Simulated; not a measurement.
# CsV, ωPBEh: a self-consistent calculation at fixed positions

Program: an electronic-structure code (development build), plane waves with its own PAW datasets. The cell is a known structure type with other elements put in, at an estimated volume. It was generated, and needn't be a real material.

## Input

Lengths are in Å, energies in eV and positions fractional. Keys for the starting density, mixing and convergence are left out.

```yaml
crystal:
  lattice:
    - [0.0, 3.359917, 3.359917]
    - [3.359917, 0.0, 3.359917]
    - [3.359917, 3.359917, 0.0]
  atoms:
    - { symbol: Cs, position: [0.0, 0.0, 0.0] }
    - { symbol: V, position: [0.5, 0.5, 0.5] }
kpoints:
  mp_grid: { grid: [3, 3, 3], shift: [0, 0, 0] }
magnetization:
  spin_polarized: false
scf:
  occupations: { method: fermi_dirac }
hamiltonian:
  pseudopotentials: { kind: paw }
  xc: wpbeh
basis:
  ecutwfc: 420
```

## Result

The hybrid ran on the mesh above. Its free energy and density were then corrected to a 5×5×5 mesh, by adding the change that a PBE run showed between the two meshes.

- Free energy: -8576.9546 eV per cell, -4288.4773 eV per atom (its zero depends on the PAW datasets)
- Valence electrons: 22
- k-points at the start of the run: 4
- Spin: not polarised

Electrons near each atom are the smooth valence density's integral over a sphere (radii in Å: Cs 1.40, V 1.40). The spheres may overlap, only waves up to 11 Å⁻¹ are summed, and the values aren't ionic charges.

| Atom | Electrons |
|---|---|
| Cs 1 | 6.71 |
| V 2 | 11.65 |

Long-wave Fourier components of the smooth valence density, as its integral over the cell times exp(-iG·r), in electrons:

| h k l | d, Å | Re | Im |
|---|---|---|---|
| 0 0 1 | 3.880 | -5.23 | 0.00 |
| 0 1 0 | 3.880 | -5.23 | 0.00 |
| 1 0 0 | 3.880 | -5.23 | 0.00 |
| 1 1 1 | 3.880 | -5.23 | 0.00 |
| 0 1 1 | 3.360 | 12.4 | 0.00 |
| 1 0 1 | 3.360 | 12.4 | 0.00 |
| 1 1 0 | 3.360 | 12.4 | 0.00 |
| 0 1 -1 | 2.376 | 8.52 | 0.00 |
| 1 0 -1 | 2.376 | 8.52 | 0.00 |
| 1 1 2 | 2.376 | 8.52 | 0.00 |
| 1 2 1 | 2.376 | 8.52 | 0.00 |
| 1 -1 0 | 2.376 | 8.52 | 0.00 |
| 2 1 1 | 2.376 | 8.52 | 0.00 |
| 0 1 2 | 2.026 | -5.20 | 0.00 |

A later search on this cell and these settings reached a state 491 meV per atom lower, so the state above isn't the ground state.
